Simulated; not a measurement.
# Ga4Sr4Sn4, a composed functional: a self-consistent calculation at fixed positions

Program: an electronic-structure code (development build), plane waves with its own PAW datasets. The cell is disordered. It was generated, and needn't be a real material.

## Input

Lengths are in Å, energies in eV and positions fractional. Keys for the starting density, mixing and convergence are left out.

```yaml
crystal:
  lattice:
    - [6.748763, 0.142724, 1.030033]
    - [-2.700746, 7.673511, -0.824694]
    - [0.400451, 0.428075, 6.612441]
  atoms:
    - { symbol: Ga, position: [0.170701, 0.320568, 0.305332] }
    - { symbol: Ga, position: [0.095607, 0.432527, 0.766445] }
    - { symbol: Ga, position: [0.694343, 0.914248, 0.351605] }
    - { symbol: Ga, position: [0.471533, 0.500031, 0.512277] }
    - { symbol: Sr, position: [0.485431, 0.300683, 0.893185] }
    - { symbol: Sr, position: [0.908012, 0.748949, 0.873171] }
    - { symbol: Sn, position: [0.410805, 0.862605, 0.85132] }
    - { symbol: Sn, position: [0.800605, 0.231124, 0.154656] }
    - { symbol: Sn, position: [0.442415, 0.641171, 0.155591] }
    - { symbol: Sn, position: [0.835557, 0.095655, 0.740233] }
    - { symbol: Sr, position: [0.959491, 0.611231, 0.352247] }
    - { symbol: Sr, position: [0.291708, 0.030701, 0.483317] }
kpoints:
  mp_grid: { grid: [3, 3, 3], shift: [0.0, 0.0, 0.5] }
magnetization:
  spin_polarized: false
scf:
  occupations: { method: fermi_dirac }
  lower_state_search: "off"
hamiltonian:
  pseudopotentials: { kind: paw }
  xc: { exchange: b88, correlation: pbe }
basis:
  ecutwfc: 420
```

## Result

- Free energy: -53578.6824 eV per cell, -4464.8902 eV per atom (its zero depends on the PAW datasets)
- Energy extrapolated to zero smearing: -53578.5701 eV per cell
- Valence electrons: 148
- k-points at the start of the run: 14
- Spin: not polarised

Electrons near each atom are the smooth valence density's integral over a sphere (radii in Å: Ga 1.40, Sr 1.40, Sn 1.40). The spheres may overlap, only waves up to 11 Å⁻¹ are summed, and the values aren't ionic charges.

| Atom | Electrons |
|---|---|
| Ga 1 | 12.00 |
| Ga 2 | 11.88 |
| Ga 3 | 11.86 |
| Ga 4 | 11.92 |
| Sr 5 | 8.11 |
| Sr 6 | 8.12 |
| Sn 7 | 12.27 |
| Sn 8 | 12.29 |
| Sn 9 | 12.39 |
| Sn 10 | 12.33 |
| Sr 11 | 8.11 |
| Sr 12 | 8.09 |

Long-wave Fourier components of the smooth valence density, as its integral over the cell times exp(-iG·r), in electrons:

| h k l | d, Å | Re | Im |
|---|---|---|---|
| 0 1 0 | 7.741 | -6.74 | -5.78 |
| 0 0 1 | 6.488 | -2.29 | -2.68 |
| 1 0 0 | 6.330 | -7.54 | 1.12 |
| 1 -1 0 | 5.902 | -2.41 | 37.0 |
| 1 0 1 | 5.075 | 3.41 | 10.9 |
| 0 1 1 | 4.994 | 0.82 | 9.85 |
| 0 1 -1 | 4.951 | 1.37 | -6.00 |
| 1 -1 1 | 4.827 | -7.75 | -8.41 |
| 1 1 0 | 4.280 | -2.37 | 5.18 |
| 1 0 -1 | 4.131 | -5.16 | 0.30 |
| 1 -1 -1 | 4.016 | -24.9 | 8.72 |
| 1 -2 0 | 3.898 | -22.2 | -1.55 |
| 0 2 0 | 3.870 | 1.82 | 8.68 |
| 1 1 1 | 3.832 | 5.57 | -0.81 |

This state isn't known to be the ground state.
